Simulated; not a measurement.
# LaB2Au2, PBE: a self-consistent calculation at fixed positions

Program: an electronic-structure code (development build), plane waves with its own PAW datasets. The cell is a known structure type with other elements put in, at an estimated volume. It was generated, and needn't be a real material.

## Input

Lengths are in Å, energies in eV and positions fractional. Keys for the starting density, mixing and convergence are left out.

```yaml
crystal:
  lattice:
    - [0.0, 4.084794, 0.0]
    - [4.084794, 0.0, 0.0]
    - [2.042397, 2.042397, -4.794005]
  atoms:
    - { symbol: La, position: [0.0, 0.0, 0.0] }
    - { symbol: B, position: [0.39, 0.39, 0.22] }
    - { symbol: B, position: [0.61, 0.61, 0.78] }
    - { symbol: Au, position: [0.75, 0.25, 0.5] }
    - { symbol: Au, position: [0.25, 0.75, 0.5] }
kpoints:
  mp_grid: { grid: [5, 5, 4], shift: [0.5, 0.5, 0.5] }
magnetization:
  spin_polarized: false
scf:
  occupations: { method: fermi_dirac }
  lower_state_search: "off"
hamiltonian:
  pseudopotentials: { kind: paw }
  xc: pbe
basis:
  ecutwfc: 420
```

## Result

- Free energy: -32860.4140 eV per cell, -6572.0828 eV per atom (its zero depends on the PAW datasets)
- Energy extrapolated to zero smearing: -32860.3691 eV per cell
- Valence electrons: 55
- k-points at the start of the run: 30
- Spin: not polarised

Electrons near each atom are the smooth valence density's integral over a sphere (radii in Å: La 1.40, B 1.15, Au 1.40). The spheres may overlap, only waves up to 11 Å⁻¹ are summed, and the values aren't ionic charges.

| Atom | Electrons |
|---|---|
| La 1 | 8.27 |
| B 2 | 2.51 |
| B 3 | 2.51 |
| Au 4 | 18.03 |
| Au 5 | 18.03 |

Long-wave Fourier components of the smooth valence density, as its integral over the cell times exp(-iG·r), in electrons:

| h k l | d, Å | Re | Im |
|---|---|---|---|
| 0 0 1 | 4.794 | -23.0 | 0.00 |
| 0 1 0 | 3.758 | 2.78 | 0.00 |
| 0 1 1 | 3.758 | 2.77 | 0.00 |
| 1 0 0 | 3.758 | 2.78 | 0.00 |
| 1 0 1 | 3.758 | 2.77 | 0.00 |
| 1 1 1 | 2.888 | -16.4 | 0.00 |
| 1 -1 0 | 2.888 | -16.4 | 0.00 |
| 0 1 2 | 2.517 | 3.62 | 0.00 |
| 0 1 -1 | 2.517 | 3.62 | 0.00 |
| 1 0 2 | 2.517 | 3.62 | 0.00 |
| 1 0 -1 | 2.517 | 3.62 | 0.00 |
| 1 1 0 | 2.474 | 22.1 | 0.00 |
| 1 1 2 | 2.474 | 22.1 | 0.00 |
| 1 -1 1 | 2.474 | 22.1 | 0.00 |

This state isn't known to be the ground state.
